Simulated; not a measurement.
# Pd4Lu4Pb2, HSE06: a self-consistent calculation at fixed positions

Program: an electronic-structure code (development build), plane waves with its own PAW datasets. The cell is a known structure type with other elements put in, then strained and with its atoms displaced. It was generated, and needn't be a real material.

## Input

Lengths are in Å, energies in eV and positions fractional. Keys for the starting density, mixing and convergence are left out.

```yaml
crystal:
  lattice:
    - [7.482841, 0.09019, 0.120838]
    - [0.09019, 7.490072, -0.201632]
    - [0.05816, -0.097046, 3.560066]
  atoms:
    - { symbol: Pd, position: [0.37023, 0.856298, 0.004075] }
    - { symbol: Pd, position: [0.140569, 0.402392, 0.042235] }
    - { symbol: Pd, position: [0.626816, 0.137735, 0.023856] }
    - { symbol: Pd, position: [0.88367, 0.647445, 0.960782] }
    - { symbol: Lu, position: [0.180365, 0.661913, 0.514527] }
    - { symbol: Lu, position: [0.328237, 0.172625, 0.534446] }
    - { symbol: Lu, position: [0.828496, 0.344168, 0.569887] }
    - { symbol: Lu, position: [0.696658, 0.828251, 0.546103] }
    - { symbol: Pb, position: [0.014115, 0.031794, 0.955148] }
    - { symbol: Pb, position: [0.504726, 0.516876, 0.064629] }
kpoints:
  mp_grid: { grid: [2, 2, 3], shift: [0, 0, 0] }
magnetization:
  spin_polarized: false
scf:
  occupations: { method: fermi_dirac }
hamiltonian:
  pseudopotentials: { kind: paw }
  xc: hse06
basis:
  ecutwfc: 420
```

## Result

The hybrid ran on the mesh above. Its free energy and density were then corrected to a 3×3×5 mesh, by adding the change that a PBE run showed between the two meshes.

- Free energy: -110657.9480 eV per cell, -11065.7948 eV per atom (its zero depends on the PAW datasets)
- Valence electrons: 200
- k-points at the start of the run: 8
- Spin: not polarised

Electrons near each atom are the smooth valence density's integral over a sphere (radii in Å: Pd 1.40, Lu 1.40, Pb 1.40). The spheres may overlap, only waves up to 11 Å⁻¹ are summed, and the values aren't ionic charges.

| Atom | Electrons |
|---|---|
| Pd 1 | 17.55 |
| Pd 2 | 17.66 |
| Pd 3 | 17.51 |
| Pd 4 | 17.70 |
| Lu 5 | 23.10 |
| Lu 6 | 22.91 |
| Lu 7 | 22.94 |
| Lu 8 | 22.99 |
| Pb 9 | 12.22 |
| Pb 10 | 12.25 |

Long-wave Fourier components of the smooth valence density, as its integral over the cell times exp(-iG·r), in electrons:

| h k l | d, Å | Re | Im |
|---|---|---|---|
| 0 1 0 | 7.480 | -6.03 | 3.42 |
| 1 0 0 | 7.478 | 2.09 | -1.84 |
| 1 1 0 | 5.357 | -25.8 | 5.08 |
| 1 -1 0 | 5.223 | -24.9 | 0.76 |
| 0 2 0 | 3.740 | -24.3 | -5.28 |
| 2 0 0 | 3.739 | -32.7 | 3.29 |
| 0 0 1 | 3.555 | -3.66 | 15.6 |
| 1 2 0 | 3.380 | -17.7 | -4.10 |
| 2 1 0 | 3.379 | 11.4 | -2.00 |
| 1 -2 0 | 3.312 | 26.6 | -5.04 |
| 2 -1 0 | 3.311 | -10.2 | 5.76 |
| 0 1 -1 | 3.281 | 1.91 | -3.04 |
| 1 0 1 | 3.253 | -11.5 | 7.18 |
| 1 0 -1 | 3.170 | 8.17 | -8.67 |

This state isn't known to be the ground state.
